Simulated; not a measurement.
# Te2SnSc6, r2SCAN: a self-consistent calculation at fixed positions

Program: an electronic-structure code (development build), plane waves with its own PAW datasets. The cell is a known structure type with other elements put in, then strained and with its atoms displaced. It was generated, and needn't be a real material.

## Input

Lengths are in Å, energies in eV and positions fractional. Keys for the starting density, mixing and convergence are left out.

```yaml
crystal:
  lattice:
    - [7.570674, 0.002392, 0.066385]
    - [-3.783265, 6.632241, -0.058885]
    - [0.033632, -0.01503, 3.916436]
  atoms:
    - { symbol: Te, position: [0.33904, 0.682456, 0.034121] }
    - { symbol: Te, position: [0.642506, 0.352959, 0.969577] }
    - { symbol: Sn, position: [0.000813, 0.000993, 0.417709] }
    - { symbol: Sc, position: [0.578632, 0.961762, 0.543837] }
    - { symbol: Sc, position: [0.39743, 0.380335, 0.521188] }
    - { symbol: Sc, position: [0.014815, 0.626879, 0.540116] }
    - { symbol: Sc, position: [0.246795, 0.980724, 0.990729] }
    - { symbol: Sc, position: [0.775703, 0.776535, 0.014003] }
    - { symbol: Sc, position: [0.981101, 0.256875, 0.989434] }
kpoints:
  mp_grid: { grid: [3, 3, 5], shift: [0.5, 0.0, 0.5] }
magnetization:
  spin_polarized: false
scf:
  occupations: { method: fermi_dirac }
  lower_state_search: "off"
hamiltonian:
  pseudopotentials: { kind: paw }
  xc: r2scan
basis:
  ecutwfc: 500
```

## Result

- Free energy: -32876.4667 eV per cell, -3652.9407 eV per atom (its zero depends on the PAW datasets)
- Energy extrapolated to zero smearing: -32876.3403 eV per cell
- Valence electrons: 112
- k-points at the start of the run: 23
- Spin: not polarised

Electrons near each atom are the smooth valence density's integral over a sphere (radii in Å: Te 1.40, Sn 1.40, Sc 1.40). The spheres may overlap, only waves up to 11 Å⁻¹ are summed, and the values aren't ionic charges.

| Atom | Electrons |
|---|---|
| Te 1 | 14.38 |
| Te 2 | 14.35 |
| Sn 3 | 12.87 |
| Sc 4 | 9.56 |
| Sc 5 | 9.55 |
| Sc 6 | 9.54 |
| Sc 7 | 9.81 |
| Sc 8 | 9.88 |
| Sc 9 | 9.56 |

Long-wave Fourier components of the smooth valence density, as its integral over the cell times exp(-iG·r), in electrons:

| h k l | d, Å | Re | Im |
|---|---|---|---|
| 0 1 0 | 6.633 | 4.51 | 5.19 |
| 1 0 0 | 6.577 | 0.86 | -2.10 |
| 1 -1 0 | 6.573 | 3.37 | -2.78 |
| 0 0 1 | 3.916 | 14.3 | 0.11 |
| 1 1 0 | 3.820 | 15.9 | 1.30 |
| 1 -2 0 | 3.817 | 14.8 | 9.42 |
| 2 -1 0 | 3.785 | 12.6 | 5.01 |
| 1 -1 1 | 3.392 | -3.86 | -7.21 |
| 0 1 -1 | 3.384 | -10.6 | 4.83 |
| 1 0 1 | 3.381 | -9.32 | -3.14 |
| 0 1 1 | 3.361 | -3.53 | -4.30 |
| 1 0 -1 | 3.348 | -3.99 | 6.61 |
| 1 -1 -1 | 3.337 | -11.1 | 5.34 |
| 0 2 0 | 3.317 | -1.02 | 9.85 |

This state isn't known to be the ground state.
